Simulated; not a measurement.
# Ti2O4, r2SCAN +U: a self-consistent calculation at fixed positions

Program: an electronic-structure code (development build), plane waves with its own PAW datasets. The cell is strained, with displaced atoms. It was generated, and needn't be a real material.

## Input

Lengths are in Å, energies in eV and positions fractional. Keys for the starting density, mixing and convergence are left out.

```yaml
crystal:
  lattice:
    - [-1.86017993, 1.90198791, 4.76560074]
    - [1.88284023, -1.82432854, 4.74373992]
    - [1.86483013, 1.82897875, -4.73473298]
  atoms:
    - { symbol: Ti, position: [0.98416446, 0.00988592, 0.00405362], spin: 1.0 }
    - { symbol: Ti, position: [0.75291274, 0.26022531, 0.51175503], spin: 1.0 }
    - { symbol: O, position: [0.16465719, 0.18269655, 0.98888073] }
    - { symbol: O, position: [0.91321595, 0.43064961, 0.49909351] }
    - { symbol: O, position: [0.55432495, 0.07016723, 0.47973977] }
    - { symbol: O, position: [0.80622036, 0.81009905, 0.98766131] }
kpoints:
  mp_grid: { grid: [5, 5, 7], shift: [0.0, 0.5, 0.0] }
magnetization:
  spin_polarized: true
scf:
  occupations: { method: fermi_dirac }
hamiltonian:
  pseudopotentials: { kind: paw }
  xc: r2scan
  hubbard:
    projectors: all-electron-ortho-atomic
    sites: [{ species: Ti, l: d, u_eff: 2.5 }]
basis:
  ecutwfc: 500
```

## Result

- Free energy: -7283.9301 eV per cell, -1213.9884 eV per atom (its zero depends on the PAW datasets)
- Energy extrapolated to zero smearing: -7283.9301 eV per cell
- Valence electrons: 48
- k-points at the start of the run: 88
- Spin: collinear, with every site's spin moment under 0.01 μB

Electrons near each atom are the smooth valence density's integral over a sphere (radii in Å: Ti 1.40, O 0.95). The spheres may overlap, only waves up to 11 Å⁻¹ are summed, and the values aren't ionic charges.

| Atom | Electrons |
|---|---|
| Ti 1 | 12.66 |
| Ti 2 | 13.37 |
| O 3 | 5.94 |
| O 4 | 6.03 |
| O 5 | 5.96 |
| O 6 | 5.97 |

Long-wave Fourier components of the smooth valence density, as its integral over the cell times exp(-iG·r), in electrons:

| h k l | d, Å | Re | Im |
|---|---|---|---|
| 1 1 -1 | 4.754 | -0.86 | 0.56 |
| 1 0 0 | 3.492 | 11.8 | 13.3 |
| 0 1 0 | 3.492 | 11.2 | -12.5 |
| 1 0 -1 | 3.481 | 12.7 | -11.6 |
| 0 1 -1 | 3.454 | 11.9 | 12.1 |
| 0 0 1 | 2.647 | 0.01 | 0.38 |
| 1 -1 0 | 2.641 | -0.08 | 0.47 |
| 2 1 -1 | 2.435 | -2.82 | 1.65 |
| 1 2 -1 | 2.426 | -0.79 | -2.19 |
| 2 1 -2 | 2.414 | -1.42 | -1.12 |
| 1 2 -2 | 2.396 | -1.21 | 2.04 |
| 2 2 -2 | 2.377 | 8.15 | 0.39 |
| 1 1 0 | 2.328 | 1.83 | -1.30 |
| 2 0 -1 | 2.317 | 2.36 | 0.38 |

This state isn't known to be the ground state.
